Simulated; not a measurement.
# Eu2As2Ni2F2, r2SCAN: a self-consistent calculation at fixed positions

Program: an electronic-structure code (development build), plane waves with its own PAW datasets. The cell is a known structure type with other elements put in, at an estimated volume. It was generated, and needn't be a real material.

## Input

Lengths are in Å, energies in eV and positions fractional. Keys for the starting density, mixing and convergence are left out.

```yaml
crystal:
  lattice:
    - [4.12401, 0.0, 0.0]
    - [0.0, 4.12401, 0.0]
    - [0.0, 0.0, 9.087618]
  atoms:
    - { symbol: Eu, position: [0.5, 0.0, 0.34531], spin: 7.0 }
    - { symbol: Eu, position: [0.0, 0.5, 0.65469], spin: -7.0 }
    - { symbol: As, position: [0.0, 0.5, 0.1684] }
    - { symbol: As, position: [0.5, 0.0, 0.8316] }
    - { symbol: Ni, position: [0.0, 0.0, 0.0], spin: 2.0 }
    - { symbol: Ni, position: [0.5, 0.5, 0.0], spin: -2.0 }
    - { symbol: F, position: [0.5, 0.5, 0.5] }
    - { symbol: F, position: [0.0, 0.0, 0.5] }
kpoints:
  mp_grid: { grid: [5, 5, 2], shift: [0.0, 0.0, 0.5] }
magnetization:
  spin_polarized: true
scf:
  occupations: { method: fermi_dirac }
hamiltonian:
  pseudopotentials: { kind: paw }
  xc: r2scan
basis:
  ecutwfc: 500
```

## Result

- Free energy: -40609.1410 eV per cell, -5076.1426 eV per atom (its zero depends on the PAW datasets)
- Energy extrapolated to zero smearing: -40609.0231 eV per cell
- Valence electrons: 114
- k-points at the start of the run: 9
- Spin: collinear
- Total spin moment of the cell: about -2.3 μB

Electrons near each atom are the smooth valence density's integral over a sphere (radii in Å: Eu 1.40, As 1.40, Ni 1.38, F 0.96). The spheres may overlap, only waves up to 11 Å⁻¹ are summed, and the values aren't ionic charges. The spin moments are the program's own, from other spheres that don't overlap.

| Atom | Electrons | Spin moment, μB |
|---|---|---|
| Eu 1 | 14.71 | 6.61 |
| Eu 2 | 14.71 | -6.64 |
| As 3 | 14.15 | -0.15 |
| As 4 | 14.15 | -0.11 |
| Ni 5 | 17.34 | -0.90 |
| Ni 6 | 17.34 | -0.90 |
| F 7 | 6.75 | -0.01 |
| F 8 | 6.75 | -0.01 |

Long-wave Fourier components of the smooth valence density, as its integral over the cell times exp(-iG·r), in electrons:

| h k l | d, Å | Re | Im |
|---|---|---|---|
| 0 0 1 | 9.088 | 17.5 | 0.00 |
| 0 0 2 | 4.544 | 21.9 | -0.01 |
| 0 1 1 | 3.755 | 0.00 | 1.06 |
| 0 1 -1 | 3.755 | 0.00 | -1.06 |
| 1 0 1 | 3.755 | 0.00 | -1.06 |
| 1 0 -1 | 3.755 | 0.00 | 1.06 |
| 0 1 2 | 3.054 | 0.00 | 35.8 |
| 0 1 -2 | 3.054 | 0.00 | -35.8 |
| 1 0 2 | 3.054 | 0.00 | -35.8 |
| 1 0 -2 | 3.054 | 0.00 | 35.8 |
| 0 0 3 | 3.029 | 15.1 | 0.01 |
| 1 1 0 | 2.916 | -1.10 | 0.00 |
| 1 -1 0 | 2.916 | -1.10 | 0.00 |
| 1 1 1 | 2.777 | 16.5 | 0.00 |

This state isn't known to be the ground state.
